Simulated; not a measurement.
# MnO, r2SCAN: a self-consistent calculation at fixed positions

Program: an electronic-structure code (development build), plane waves with its own PAW datasets. The cell is a known structure type with other elements put in, at an estimated volume. It was generated, and needn't be a real material.

## Input

Lengths are in Å, energies in eV and positions fractional. Keys for the starting density, mixing and convergence are left out.

```yaml
crystal:
  lattice:
    - [0.0, 2.016038, 2.016038]
    - [2.016038, 0.0, 2.016038]
    - [2.016038, 2.016038, 0.0]
  atoms:
    - { symbol: Mn, position: [0.0, 0.0, 0.0] }
    - { symbol: O, position: [0.5, 0.5, 0.5] }
kpoints:
  mp_grid: { grid: [8, 8, 8], shift: [0.0, 0.0, 0.0] }
magnetization:
  spin_polarized: false
scf:
  occupations: { method: cold, width: 0.0438 }
  lower_state_search: "off"
hamiltonian:
  pseudopotentials: { kind: paw }
  xc: r2scan
basis:
  ecutwfc: 500
```

## Result

- Free energy: -4471.0341 eV per cell, -2235.5171 eV per atom (its zero depends on the PAW datasets)
- Energy extrapolated to zero smearing: -4471.0343 eV per cell
- Valence electrons: 21
- k-points at the start of the run: 29
- Spin: not polarised

Electrons near each atom are the smooth valence density's integral over a sphere (radii in Å: Mn 1.40, O 0.95). The spheres may overlap, only waves up to 11 Å⁻¹ are summed, and the values aren't ionic charges.

| Atom | Electrons |
|---|---|
| Mn 1 | 15.35 |
| O 2 | 5.87 |

Long-wave Fourier components of the smooth valence density, as its integral over the cell times exp(-iG·r), in electrons:

| h k l | d, Å | Re | Im |
|---|---|---|---|
| 0 0 1 | 2.328 | 5.10 | 0.00 |
| 0 1 0 | 2.328 | 5.10 | 0.00 |
| 1 0 0 | 2.328 | 5.10 | 0.00 |
| 1 1 1 | 2.328 | 5.10 | 0.00 |
| 0 1 1 | 2.016 | 10.7 | 0.00 |
| 1 0 1 | 2.016 | 10.7 | 0.00 |
| 1 1 0 | 2.016 | 10.7 | 0.00 |
| 0 1 -1 | 1.426 | 6.46 | 0.00 |
| 1 0 -1 | 1.426 | 6.46 | 0.00 |
| 1 1 2 | 1.426 | 6.46 | 0.00 |
| 1 2 1 | 1.426 | 6.46 | 0.00 |
| 1 -1 0 | 1.426 | 6.46 | 0.00 |
| 2 1 1 | 1.426 | 6.46 | 0.00 |
| 0 1 2 | 1.216 | 2.46 | 0.00 |

This state isn't known to be the ground state.
